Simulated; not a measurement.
# K3Au3Sb2, a composed functional: a self-consistent calculation at fixed positions

Program: an electronic-structure code (development build), plane waves with its own PAW datasets. The cell is strained, with displaced atoms. It was generated, and needn't be a real material.

## Input

Lengths are in Å, energies in eV and positions fractional. Keys for the starting density, mixing and convergence are left out.

```yaml
crystal:
  lattice:
    - [6.047379, 0.016688, -0.008452]
    - [-3.009237, 5.232983, 0.007299]
    - [-3.028654, 1.742871, 7.03105]
  atoms:
    - { symbol: K, position: [0.508955, 0.530369, 0.50727] }
    - { symbol: Au, position: [0.509874, 0.959686, 0.011968] }
    - { symbol: Au, position: [0.009804, 0.497468, 0.992454] }
    - { symbol: Au, position: [0.48844, 0.490186, 0.998226] }
    - { symbol: Sb, position: [0.207799, 0.715604, 0.723388] }
    - { symbol: Sb, position: [0.761225, 0.230448, 0.2646] }
    - { symbol: K, position: [0.088473, 0.864558, 0.295714] }
    - { symbol: K, position: [0.927937, 0.112379, 0.763195] }
kpoints:
  mp_grid: { grid: [4, 4, 3], shift: [0.5, 0.0, 0.5] }
magnetization:
  spin_polarized: false
scf:
  occupations: { method: fermi_dirac, width: 0.0177 }
  lower_state_search: "off"
hamiltonian:
  pseudopotentials: { kind: paw }
  xc: { exchange: r2scan, correlation: pbesol }
basis:
  ecutwfc: 500
```

## Result

- Free energy: -57189.8773 eV per cell, -7148.7347 eV per atom (its zero depends on the PAW datasets)
- Energy extrapolated to zero smearing: -57189.8773 eV per cell
- Valence electrons: 114
- k-points at the start of the run: 24
- Spin: not polarised

Electrons near each atom are the smooth valence density's integral over a sphere (radii in Å: K 1.40, Au 1.40, Sb 1.40). The spheres may overlap, only waves up to 11 Å⁻¹ are summed, and the values aren't ionic charges.

| Atom | Electrons |
|---|---|
| K 1 | 7.82 |
| Au 2 | 17.94 |
| Au 3 | 18.05 |
| Au 4 | 17.98 |
| Sb 5 | 13.48 |
| Sb 6 | 13.35 |
| K 7 | 7.89 |
| K 8 | 7.89 |

Long-wave Fourier components of the smooth valence density, as its integral over the cell times exp(-iG·r), in electrons:

| h k l | d, Å | Re | Im |
|---|---|---|---|
| 0 0 1 | 7.026 | 39.0 | 0.25 |
| 1 0 0 | 5.093 | -6.51 | -0.99 |
| 0 1 0 | 5.085 | -14.4 | 4.60 |
| 1 -1 -1 | 5.076 | -9.05 | 5.28 |
| 1 0 -1 | 4.703 | -27.3 | -3.61 |
| 0 1 1 | 4.695 | -23.6 | -6.72 |
| 1 -1 0 | 4.676 | -27.6 | 8.29 |
| 1 -1 -2 | 3.716 | 7.39 | 1.37 |
| 1 0 1 | 3.716 | 5.47 | 4.27 |
| 0 1 -1 | 3.714 | 3.13 | 3.72 |
| 0 0 2 | 3.513 | 15.3 | 1.59 |
| 1 0 -2 | 3.290 | -26.1 | -7.13 |
| 0 1 2 | 3.287 | -20.7 | 4.41 |
| 1 -1 1 | 3.276 | -22.3 | 8.03 |

This state isn't known to be the ground state.
